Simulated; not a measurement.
# La2Se4V2O2, HSE06: a self-consistent calculation at fixed positions

Program: an electronic-structure code (development build), plane waves with its own PAW datasets. The cell is strained, with displaced atoms. It was generated, and needn't be a real material.

## Input

Lengths are in Å, energies in eV and positions fractional. Keys for the starting density, mixing and convergence are left out.

```yaml
crystal:
  lattice:
    - [-0.021368, 3.827918, 0.013471]
    - [5.872892, -1.946161, 0.023505]
    - [-0.015305, -0.029402, -8.237095]
  atoms:
    - { symbol: La, position: [0.157023, 0.44706, 0.782917] }
    - { symbol: La, position: [0.810642, 0.559879, 0.218492] }
    - { symbol: Se, position: [0.007899, 0.909003, 0.820802] }
    - { symbol: Se, position: [0.062923, 0.099781, 0.185271] }
    - { symbol: Se, position: [0.636949, 0.282217, 0.532734] }
    - { symbol: Se, position: [0.353066, 0.744934, 0.44526] }
    - { symbol: V, position: [0.465515, 0.991925, 0.980543] }
    - { symbol: V, position: [0.960872, 0.981469, 0.47443] }
    - { symbol: O, position: [0.643962, 0.318737, 0.950569] }
    - { symbol: O, position: [0.338873, 0.666129, 0.072593] }
kpoints:
  mp_grid: { grid: [3, 2, 1], shift: [0, 0, 0] }
magnetization:
  spin_polarized: false
scf:
  occupations: { method: gaussian, width: 0.0627 }
hamiltonian:
  pseudopotentials: { kind: paw }
  xc: hse06
basis:
  ecutwfc: 420
```

## Result

The hybrid ran on the mesh above. Its free energy and density were then corrected to a 5×3×3 mesh, by adding the change that a PBE run showed between the two meshes.

- Free energy: -41359.9211 eV per cell, -4135.9921 eV per atom (its zero depends on the PAW datasets)
- Valence electrons: 124
- k-points at the start of the run: 4
- Spin: not polarised

Electrons near each atom are the smooth valence density's integral over a sphere (radii in Å: La 1.40, Se 1.40, V 1.40, O 0.95). The spheres may overlap, only waves up to 11 Å⁻¹ are summed, and the values aren't ionic charges.

| Atom | Electrons |
|---|---|
| La 1 | 8.16 |
| La 2 | 8.28 |
| Se 3 | 15.44 |
| Se 4 | 15.22 |
| Se 5 | 15.24 |
| Se 6 | 15.40 |
| V 7 | 12.70 |
| V 8 | 12.19 |
| O 9 | 5.72 |
| O 10 | 5.73 |

Long-wave Fourier components of the smooth valence density, as its integral over the cell times exp(-iG·r), in electrons:

| h k l | d, Å | Re | Im |
|---|---|---|---|
| 0 0 1 | 8.237 | -2.00 | -3.59 |
| 0 1 0 | 5.862 | 22.5 | 1.61 |
| 0 1 -1 | 4.792 | 3.31 | -0.71 |
| 0 1 1 | 4.760 | 7.10 | -0.95 |
| 0 0 2 | 4.118 | 20.1 | 8.20 |
| 1 -1 0 | 3.651 | -1.11 | -6.93 |
| 1 0 0 | 3.627 | 7.19 | -5.30 |
| 0 1 -2 | 3.381 | 22.4 | -7.70 |
| 0 1 2 | 3.359 | -8.54 | 6.56 |
| 1 -1 -1 | 3.343 | -5.01 | 1.08 |
| 1 -1 1 | 3.332 | 9.90 | -6.13 |
| 1 0 -1 | 3.330 | 4.79 | -6.02 |
| 1 0 1 | 3.308 | -0.80 | -5.93 |
| 0 2 0 | 2.931 | 3.99 | 5.20 |

This state isn't known to be the ground state.
